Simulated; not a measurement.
# Au2K2F2, RPBE with spin-orbit coupling: a self-consistent calculation at fixed positions

Program: an electronic-structure code (development build), plane waves with its own PAW datasets. The cell is a known structure type with other elements put in, at an estimated volume. It was generated, and needn't be a real material.

## Input

Lengths are in Å, energies in eV and positions fractional. Keys for the starting density, mixing and convergence are left out.

```yaml
crystal:
  lattice:
    - [2.127465, 3.684874, 0.0]
    - [-2.127465, 3.684874, 0.0]
    - [0.0, 0.0, 8.923815]
  atoms:
    - { symbol: Au, position: [0.3333, 0.3334, 0.25] }
    - { symbol: Au, position: [0.6666, 0.6667, 0.75] }
    - { symbol: K, position: [0.0, 0.0, 0.0] }
    - { symbol: K, position: [0.0, 0.0, 0.5] }
    - { symbol: F, position: [0.3333, 0.3334, 0.75] }
    - { symbol: F, position: [0.6666, 0.6667, 0.25] }
kpoints:
  mp_grid: { grid: [5, 5, 2], shift: [0.0, 0.0, 0.0] }
magnetization:
  noncollinear: true
  spin_orbit: true
scf:
  occupations: { method: fermi_dirac }
hamiltonian:
  pseudopotentials: { kind: paw_fr }
  xc: rpbe
basis:
  ecutwfc: 420
```

## Result

- Free energy: -31105.9324 eV per cell, -5184.3221 eV per atom (its zero depends on the PAW datasets)
- Energy extrapolated to zero smearing: -31105.8853 eV per cell
- Valence electrons: 70
- k-points at the start of the run: 18
- Spin: spinor wavefunctions, with every site's spin moment under 0.01 μB

Electrons near each atom are the smooth valence density's integral over a sphere (radii in Å: Au 1.40, K 1.40, F 0.96). The spheres may overlap, only waves up to 11 Å⁻¹ are summed, and the values aren't ionic charges.

| Atom | Electrons |
|---|---|
| Au 1 | 17.70 |
| Au 2 | 17.70 |
| K 3 | 7.84 |
| K 4 | 7.84 |
| F 5 | 6.60 |
| F 6 | 6.60 |

Long-wave Fourier components of the smooth valence density, as its integral over the cell times exp(-iG·r), in electrons:

| h k l | d, Å | Re | Im |
|---|---|---|---|
| 0 0 2 | 4.462 | -29.9 | 0.00 |
| 0 1 0 | 3.685 | -7.83 | 0.01 |
| 1 0 0 | 3.685 | -7.83 | -0.01 |
| 1 1 0 | 3.685 | -7.82 | 0.00 |
| 0 1 1 | 3.406 | -12.5 | 0.00 |
| 0 1 -1 | 3.406 | 12.5 | 0.00 |
| 1 0 1 | 3.406 | -12.5 | 0.00 |
| 1 0 -1 | 3.406 | 12.5 | 0.00 |
| 1 1 1 | 3.406 | 12.5 | 0.00 |
| 1 1 -1 | 3.406 | -12.5 | 0.00 |
| 0 1 2 | 2.841 | 26.1 | -0.01 |
| 0 1 -2 | 2.841 | 26.1 | -0.01 |
| 1 0 2 | 2.841 | 26.1 | 0.01 |
| 1 0 -2 | 2.841 | 26.1 | 0.01 |

This state isn't known to be the ground state.
